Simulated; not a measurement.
# S8Tl6Ta2, PBE: a self-consistent calculation at fixed positions

Program: an electronic-structure code (development build), plane waves with its own PAW datasets. The cell is a slab in vacuum. It was generated, and needn't be a real material.

## Input

Lengths are in Å, energies in eV and positions fractional. Keys for the starting density, mixing and convergence are left out.

```yaml
crystal:
  lattice:
    - [6.607332, 0.0, 0.0]
    - [-2.208588, -6.236905, 0.0]
    - [0.0, 0.0, 20.743759]
  atoms:
    - { symbol: S, position: [0.895886, 0.888854, 0.235154] }
    - { symbol: S, position: [0.400105, 0.40795, 0.505478] }
    - { symbol: S, position: [0.358166, 0.716028, 0.155484] }
    - { symbol: S, position: [0.881487, 0.239425, 0.408367] }
    - { symbol: S, position: [0.70907, 0.329082, 0.149753] }
    - { symbol: S, position: [0.21197, 0.850534, 0.408433] }
    - { symbol: S, position: [0.874712, 0.863072, 0.060177] }
    - { symbol: S, position: [0.401097, 0.39295, 0.316083] }
    - { symbol: Tl, position: [0.945161, 0.460283, 0.022037] }
    - { symbol: Tl, position: [0.462675, 0.954262, 0.280988] }
    - { symbol: Tl, position: [0.199376, 0.215551, 0.13787] }
    - { symbol: Tl, position: [0.711173, 0.724984, 0.409987] }
    - { symbol: Tl, position: [0.465596, 0.959068, 0.018168] }
    - { symbol: Tl, position: [0.959596, 0.450187, 0.269894] }
    - { symbol: Ta, position: [0.728685, 0.717866, 0.151151] }
    - { symbol: Ta, position: [0.197526, 0.202732, 0.4096] }
kpoints:
  mp_grid: { grid: [3, 3, 1], shift: [0.5, 0.0, 0.0] }
magnetization:
  spin_polarized: false
scf:
  occupations: { method: fermi_dirac }
  lower_state_search: "off"
hamiltonian:
  pseudopotentials: { kind: paw }
  xc: pbe
basis:
  ecutwfc: 420
```

## Result

- Free energy: -95753.1230 eV per cell, -5984.5702 eV per atom (its zero depends on the PAW datasets)
- Energy extrapolated to zero smearing: -95753.0314 eV per cell
- Valence electrons: 152
- k-points at the start of the run: 5
- Spin: not polarised

Electrons near each atom are the smooth valence density's integral over a sphere (radii in Å: S 1.32, Tl 1.40, Ta 1.40). The spheres may overlap, only waves up to 11 Å⁻¹ are summed, and the values aren't ionic charges.

| Atom | Electrons |
|---|---|
| S 1 | 5.44 |
| S 2 | 5.09 |
| S 3 | 5.23 |
| S 4 | 5.41 |
| S 5 | 5.21 |
| S 6 | 5.25 |
| S 7 | 5.46 |
| S 8 | 5.24 |
| Tl 9 | 11.15 |
| Tl 10 | 11.16 |
| Tl 11 | 11.15 |
| Tl 12 | 11.14 |
| Tl 13 | 11.12 |
| Tl 14 | 11.16 |
| Ta 15 | 11.44 |
| Ta 16 | 11.23 |

Long-wave Fourier components of the smooth valence density, as its integral over the cell times exp(-iG·r), in electrons:

| h k l | d, Å | Re | Im |
|---|---|---|---|
| 0 0 1 | 20.744 | 9.79 | -91.6 |
| 0 0 2 | 10.372 | 6.08 | -1.53 |
| 0 0 3 | 6.915 | 5.95 | -30.2 |
| 0 1 0 | 6.237 | 0.37 | 0.80 |
| 1 0 0 | 6.228 | 2.10 | 2.35 |
| 0 1 1 | 5.973 | 4.82 | 6.33 |
| 0 1 -1 | 5.973 | 0.62 | 8.39 |
| 1 0 1 | 5.965 | 6.75 | 7.38 |
| 1 0 -1 | 5.965 | 0.75 | 12.8 |
| 1 -1 0 | 5.399 | 5.85 | 2.17 |
| 0 1 2 | 5.345 | 5.48 | 0.84 |
| 0 1 -2 | 5.345 | -3.79 | -5.99 |
| 1 0 2 | 5.340 | 7.24 | -2.73 |
| 1 0 -2 | 5.340 | -6.67 | -2.01 |

This state isn't known to be the ground state.
